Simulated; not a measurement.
# LuB2Ru2, HSE06: a self-consistent calculation at fixed positions

Program: an electronic-structure code (development build), plane waves with its own PAW datasets. The cell is a known structure type with other elements put in, then strained and with its atoms displaced. It was generated, and needn't be a real material.

## Input

Lengths are in Å, energies in eV and positions fractional. Keys for the starting density, mixing and convergence are left out.

```yaml
crystal:
  lattice:
    - [0.016546, 3.783567, -0.01089]
    - [3.796382, 0.016546, 0.058048]
    - [1.840377, 1.912455, -4.319189]
  atoms:
    - { symbol: Lu, position: [0.011637, 0.992782, 0.998326] }
    - { symbol: B, position: [0.377247, 0.373168, 0.249788] }
    - { symbol: B, position: [0.621824, 0.621998, 0.752195] }
    - { symbol: Ru, position: [0.752238, 0.245577, 0.504594], spin: 2.0 }
    - { symbol: Ru, position: [0.248354, 0.746569, 0.502414], spin: 2.0 }
kpoints:
  mp_grid: { grid: [5, 5, 4], shift: [0, 0, 0] }
magnetization:
  spin_polarized: true
scf:
  occupations: { method: fermi_dirac, width: 0.0304 }
hamiltonian:
  pseudopotentials: { kind: paw }
  xc: hse06
basis:
  ecutwfc: 420
```

## Result

- Free energy: -26807.2100 eV per cell, -5361.4420 eV per atom (its zero depends on the PAW datasets)
- Energy extrapolated to zero smearing: -26807.2083 eV per cell
- Valence electrons: 63
- k-points at the start of the run: 51
- Spin: collinear
- Total spin moment of the cell: about 0.6 μB

Electrons near each atom are the smooth valence density's integral over a sphere (radii in Å: Lu 1.40, B 1.15, Ru 1.40). The spheres may overlap, only waves up to 11 Å⁻¹ are summed, and the values aren't ionic charges. The spin moments are the program's own, from other spheres that don't overlap.

| Atom | Electrons | Spin moment, μB |
|---|---|---|
| Lu 1 | 23.03 | -0.01 |
| B 2 | 2.98 | -0.03 |
| B 3 | 3.02 | -0.03 |
| Ru 4 | 15.76 | 0.28 |
| Ru 5 | 15.76 | 0.28 |

Long-wave Fourier components of the smooth valence density, as its integral over the cell times exp(-iG·r), in electrons:

| h k l | d, Å | Re | Im |
|---|---|---|---|
| 0 0 1 | 4.341 | -4.52 | 0.77 |
| 0 1 0 | 3.517 | 16.3 | 0.82 |
| 1 0 1 | 3.476 | 15.8 | -1.15 |
| 1 0 0 | 3.461 | 16.4 | -1.37 |
| 0 1 1 | 3.439 | 16.2 | 1.02 |
| 1 1 1 | 2.691 | 0.97 | -0.26 |
| 1 -1 0 | 2.667 | 0.90 | -1.46 |
| 0 1 -1 | 2.336 | 15.5 | 0.52 |
| 1 1 0 | 2.305 | 28.6 | -0.07 |
| 1 0 2 | 2.305 | 15.8 | -0.77 |
| 1 -1 1 | 2.299 | 28.4 | -2.23 |
| 1 0 -1 | 2.292 | 15.2 | -1.17 |
| 1 1 2 | 2.270 | 28.0 | -0.39 |
| 0 1 2 | 2.268 | 15.0 | 0.94 |

This state isn't known to be the ground state.
